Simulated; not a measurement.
# O4ClBi2Dy, r2SCAN: a self-consistent calculation at fixed positions

Program: an electronic-structure code (development build), plane waves with its own PAW datasets. The cell is strained, with displaced atoms. It was generated, and needn't be a real material.

## Input

Lengths are in Å, energies in eV and positions fractional. Keys for the starting density, mixing and convergence are left out.

```yaml
crystal:
  lattice:
    - [4.025486, -0.022877, 0.012197]
    - [-0.022877, 3.911964, 0.005599]
    - [0.028134, 0.012914, 9.099959]
  atoms:
    - { symbol: O, position: [0.501675, 0.010388, 0.834406] }
    - { symbol: O, position: [0.960893, 0.517856, 0.831696] }
    - { symbol: O, position: [0.498706, 0.973077, 0.164656] }
    - { symbol: O, position: [0.996283, 0.482289, 0.153236] }
    - { symbol: Cl, position: [0.025843, 0.00417, 0.509334] }
    - { symbol: Bi, position: [0.529473, 0.473957, 0.687476] }
    - { symbol: Bi, position: [0.511805, 0.481489, 0.257981] }
    - { symbol: Dy, position: [0.985836, 0.009401, 0.973235] }
kpoints:
  mp_grid: { grid: [5, 5, 2], shift: [0.0, 0.5, 0.5] }
magnetization:
  spin_polarized: false
scf:
  occupations: { method: fermi_dirac, width: 0.0373 }
  lower_state_search: standard
hamiltonian:
  pseudopotentials: { kind: paw }
  xc: r2scan
basis:
  ecutwfc: 500
```

## Result

- Free energy: -38799.0451 eV per cell, -4849.8806 eV per atom (its zero depends on the PAW datasets)
- Energy extrapolated to zero smearing: -38799.0029 eV per cell
- Valence electrons: 81
- k-points at the start of the run: 25
- Spin: not polarised

Electrons near each atom are the smooth valence density's integral over a sphere (radii in Å: O 0.95, Cl 1.28, Bi 1.40, Dy 1.40). The spheres may overlap, only waves up to 11 Å⁻¹ are summed, and the values aren't ionic charges.

| Atom | Electrons |
|---|---|
| O 1 | 5.66 |
| O 2 | 5.68 |
| O 3 | 5.73 |
| O 4 | 5.69 |
| Cl 5 | 6.19 |
| Bi 6 | 12.55 |
| Bi 7 | 12.81 |
| Dy 8 | 17.69 |

Long-wave Fourier components of the smooth valence density, as its integral over the cell times exp(-iG·r), in electrons:

| h k l | d, Å | Re | Im |
|---|---|---|---|
| 0 0 1 | 9.100 | 18.2 | 2.75 |
| 0 0 2 | 4.550 | -8.26 | -2.38 |
| 1 0 0 | 4.025 | -0.23 | 4.50 |
| 0 1 0 | 3.912 | 0.07 | -3.17 |
| 1 0 1 | 3.690 | 11.8 | 5.60 |
| 1 0 -1 | 3.673 | 15.9 | -1.61 |
| 0 1 1 | 3.598 | 13.8 | 3.34 |
| 0 1 -1 | 3.590 | 12.8 | -3.02 |
| 0 0 3 | 3.033 | -2.04 | 10.3 |
| 1 0 2 | 3.024 | 28.7 | 6.17 |
| 1 0 -2 | 3.006 | 29.4 | -9.52 |
| 0 1 2 | 2.970 | 27.3 | 9.30 |
| 0 1 -2 | 2.962 | 28.2 | -7.93 |
| 1 -1 0 | 2.822 | 12.1 | -3.22 |

This state isn't known to be the ground state.
